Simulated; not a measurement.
# P4Ge2Zn2, r2SCAN: a self-consistent calculation at fixed positions

Program: an electronic-structure code (development build), plane waves with its own PAW datasets. The cell is a known structure type with other elements put in, then strained and with its atoms displaced. It was generated, and needn't be a real material.

## Input

Lengths are in Å, energies in eV and positions fractional. Keys for the starting density, mixing and convergence are left out.

```yaml
crystal:
  lattice:
    - [-0.084959, 5.460852, 0.143306]
    - [5.544363, -0.084959, 0.039902]
    - [2.690469, 2.547042, -5.492265]
  atoms:
    - { symbol: P, position: [0.373601, 0.389328, 0.758696] }
    - { symbol: P, position: [0.616218, 0.126905, 0.254061] }
    - { symbol: P, position: [0.875042, 0.85502, 0.753] }
    - { symbol: P, position: [0.147112, 0.62363, 0.245052] }
    - { symbol: Ge, position: [0.501325, 0.496714, 0.002834] }
    - { symbol: Ge, position: [0.247721, 0.755064, 0.498129] }
    - { symbol: Zn, position: [0.998745, 0.000612, 0.996212] }
    - { symbol: Zn, position: [0.742386, 0.257883, 0.498975] }
kpoints:
  mp_grid: { grid: [4, 4, 3], shift: [0.5, 0.5, 0.5] }
magnetization:
  spin_polarized: false
scf:
  occupations: { method: fermi_dirac }
  lower_state_search: "off"
hamiltonian:
  pseudopotentials: { kind: paw }
  xc: r2scan
basis:
  ecutwfc: 500
```

## Result

- Free energy: -18295.6489 eV per cell, -2286.9561 eV per atom (its zero depends on the PAW datasets)
- Energy extrapolated to zero smearing: -18295.6488 eV per cell
- Valence electrons: 72
- k-points at the start of the run: 24
- Spin: not polarised

Electrons near each atom are the smooth valence density's integral over a sphere (radii in Å: P 1.39, Ge 1.40, Zn 1.40). The spheres may overlap, only waves up to 11 Å⁻¹ are summed, and the values aren't ionic charges.

| Atom | Electrons |
|---|---|
| P 1 | 4.64 |
| P 2 | 4.60 |
| P 3 | 4.59 |
| P 4 | 4.61 |
| Ge 5 | 13.21 |
| Ge 6 | 13.11 |
| Zn 7 | 11.33 |
| Zn 8 | 11.33 |

Long-wave Fourier components of the smooth valence density, as the integral over the cell of the density times exp(-iG·r), in electrons:

| h k l | d, Å | Re | Im |
|---|---|---|---|
| 0 0 1 | 5.578 | 0.29 | -0.17 |
| 1 0 0 | 5.003 | -2.33 | -1.84 |
| 0 1 0 | 4.994 | -2.25 | 1.72 |
| 0 1 1 | 4.933 | -2.13 | -1.76 |
| 1 0 1 | 4.802 | -1.63 | 2.41 |
| 1 -1 0 | 3.950 | 0.06 | -1.49 |
| 1 1 1 | 3.827 | 0.02 | 0.08 |
| 1 -1 -1 | 3.264 | 37.7 | -7.57 |
| 1 1 0 | 3.227 | 37.6 | 8.29 |
| 1 -1 1 | 3.184 | 37.6 | 9.40 |
| 1 0 -1 | 3.149 | -0.57 | 0.53 |
| 0 1 -1 | 3.110 | -0.92 | -1.47 |
| 1 1 2 | 3.089 | 36.3 | -7.21 |
| 0 1 2 | 3.066 | -0.83 | 1.46 |

This state isn't known to be the ground state.
